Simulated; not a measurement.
# Cl4S4Zn6, r2SCAN: a self-consistent calculation at fixed positions

Program: an electronic-structure code (development build), plane waves with its own PAW datasets. The cell is a known structure type with other elements put in, then strained and with its atoms displaced. It was generated, and needn't be a real material.

## Input

Lengths are in Å, energies in eV and positions fractional. Keys for the starting density, mixing and convergence are left out.

```yaml
crystal:
  lattice:
    - [-4.238138, 4.238012, 4.238004]
    - [4.238022, -4.237603, 4.237479]
    - [4.238472, 4.237938, -4.237595]
  atoms:
    - { symbol: Cl, position: [0.047211, 0.035174, 0.034826] }
    - { symbol: Cl, position: [0.508644, 0.97931, 0.459506] }
    - { symbol: Cl, position: [0.476603, 0.490502, 0.014942] }
    - { symbol: Cl, position: [0.010072, 0.476191, 0.50708] }
    - { symbol: S, position: [0.538615, 0.546616, 0.534315] }
    - { symbol: S, position: [0.521895, 0.008766, 0.962539] }
    - { symbol: S, position: [0.003598, 0.51596, 0.038821] }
    - { symbol: S, position: [0.979802, 0.969298, 0.515063] }
    - { symbol: Zn, position: [0.247015, 0.545428, 0.284579] }
    - { symbol: Zn, position: [0.767329, 0.970741, 0.204254] }
    - { symbol: Zn, position: [0.263617, 0.240714, 0.50842] }
    - { symbol: Zn, position: [0.202025, 0.7678, 0.962997] }
    - { symbol: Zn, position: [0.524404, 0.2805, 0.242288] }
    - { symbol: Zn, position: [0.982164, 0.228966, 0.746531] }
kpoints:
  mp_grid: { grid: [3, 3, 3], shift: [0.5, 0.5, 0.5] }
magnetization:
  spin_polarized: false
scf:
  occupations: { method: fermi_dirac, width: 0.1058 }
  lower_state_search: "off"
hamiltonian:
  pseudopotentials: { kind: paw }
  xc: r2scan
basis:
  ecutwfc: 500
```

## Result

- Free energy: -27923.1816 eV per cell, -1994.5130 eV per atom (its zero depends on the PAW datasets)
- Energy extrapolated to zero smearing: -27923.1816 eV per cell
- Valence electrons: 124
- k-points at the start of the run: 14
- Spin: not polarised

Electrons near each atom are the smooth valence density's integral over a sphere (radii in Å: Cl 1.28, S 1.32, Zn 1.40). The spheres may overlap, only waves up to 11 Å⁻¹ are summed, and the values aren't ionic charges.

| Atom | Electrons |
|---|---|
| Cl 1 | 6.21 |
| Cl 2 | 6.21 |
| Cl 3 | 6.21 |
| Cl 4 | 6.19 |
| S 5 | 5.33 |
| S 6 | 5.33 |
| S 7 | 5.62 |
| S 8 | 5.46 |
| Zn 9 | 11.63 |
| Zn 10 | 11.18 |
| Zn 11 | 11.02 |
| Zn 12 | 11.06 |
| Zn 13 | 11.13 |
| Zn 14 | 11.32 |

Long-wave Fourier components of the smooth valence density, as its integral over the cell times exp(-iG·r), in electrons:

| h k l | d, Å | Re | Im |
|---|---|---|---|
| 0 0 1 | 5.994 | 0.60 | -19.2 |
| 1 0 0 | 5.994 | 3.42 | -18.3 |
| 1 0 -1 | 5.994 | 0.60 | -16.3 |
| 1 -1 0 | 5.993 | 1.43 | 16.9 |
| 0 1 0 | 5.993 | 1.36 | -15.3 |
| 0 1 -1 | 5.993 | 2.44 | 13.9 |
| 1 -1 -1 | 4.238 | -12.6 | -3.45 |
| 1 -1 1 | 4.238 | -13.6 | -5.03 |
| 1 1 -1 | 4.238 | -14.0 | 4.55 |
| 0 1 1 | 3.461 | 6.76 | 17.5 |
| 1 0 1 | 3.461 | 4.46 | 18.6 |
| 1 0 -2 | 3.461 | -10.0 | -14.3 |
| 2 -1 -1 | 3.460 | -12.3 | 15.8 |
| 2 -1 0 | 3.460 | -7.54 | 19.9 |

This state isn't known to be the ground state.
